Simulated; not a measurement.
# Ta2Br8, CAM-B3LYP: a self-consistent calculation at fixed positions

Program: an electronic-structure code (development build), plane waves with its own PAW datasets. The system is an isolated atom, molecule or cluster in a periodic box.

## Input

Lengths are in Å, energies in eV and positions fractional. Keys for the starting density, mixing and convergence are left out.

```yaml
crystal:
  lattice:
    - [14.81244, 0.0, 0.0]
    - [0.0, 14.81244, 0.0]
    - [0.0, 0.0, 14.81244]
  atoms:
    - { symbol: Ta, position: [0.5, 0.5, 0.5] }
    - { symbol: Br, position: [0.405612468, 0.488894824, 0.628088379] }
    - { symbol: Br, position: [0.594387532, 0.488894824, 0.371911621] }
    - { symbol: Br, position: [0.60663393, 0.603909346, 0.578755036] }
    - { symbol: Ta, position: [0.5, 0.707818692, 0.5] }
    - { symbol: Br, position: [0.39336607, 0.603909346, 0.421244964] }
    - { symbol: Br, position: [0.594387532, 0.718923867, 0.371911621] }
    - { symbol: Br, position: [0.405612468, 0.718923867, 0.628088379] }
    - { symbol: Br, position: [0.406543884, 0.368030508, 0.430500273] }
    - { symbol: Br, position: [0.593456116, 0.368030508, 0.569499727] }
kpoints:
  mp_grid: { grid: [1, 1, 1], shift: [0, 0, 0] }
magnetization:
  spin_polarized: false
scf:
  occupations: { method: gaussian, width: 0.0298 }
hamiltonian:
  pseudopotentials: { kind: paw }
  xc: cam_b3lyp
basis:
  ecutwfc: 420
```

## Result

- Free energy: -42300.9071 eV per cell, -4230.0907 eV per atom (its zero depends on the PAW datasets)
- Valence electrons: 82
- k-points at the start of the run: 1
- Spin: not polarised

Electrons near each atom are the smooth valence density's integral over a sphere (radii in Å: Ta 1.40, Br 1.40). The spheres may overlap, only waves up to 11 Å⁻¹ are summed, and the values aren't ionic charges.

| Atom | Electrons |
|---|---|
| Ta 1 | 11.20 |
| Br 2 | 6.22 |
| Br 3 | 6.22 |
| Br 4 | 6.25 |
| Ta 5 | 11.22 |
| Br 6 | 6.25 |
| Br 7 | 6.17 |
| Br 8 | 6.17 |
| Br 9 | 6.11 |
| Br 10 | 6.11 |

Long-wave Fourier components of the smooth valence density, as its integral over the cell times exp(-iG·r), in electrons:

| h k l | d, Å | Re | Im |
|---|---|---|---|
| 0 0 1 | 14.812 | -67.8 | 0.00 |
| 0 1 0 | 14.812 | -51.9 | 22.0 |
| 1 0 0 | 14.812 | -69.2 | 0.00 |
| 0 1 1 | 10.474 | 43.2 | -17.6 |
| 0 1 -1 | 10.474 | 43.2 | -17.6 |
| 1 0 1 | 10.474 | 61.4 | 0.00 |
| 1 0 -1 | 10.474 | 54.2 | 0.00 |
| 1 1 0 | 10.474 | 43.6 | -19.2 |
| 1 -1 0 | 10.474 | 43.6 | 19.2 |
| 1 1 1 | 8.552 | -37.7 | 20.3 |
| 1 1 -1 | 8.552 | -35.6 | 11.1 |
| 1 -1 1 | 8.552 | -37.7 | -20.3 |
| 1 -1 -1 | 8.552 | -35.6 | -11.1 |
| 0 0 2 | 7.406 | 35.9 | 0.00 |

This state isn't known to be the ground state.
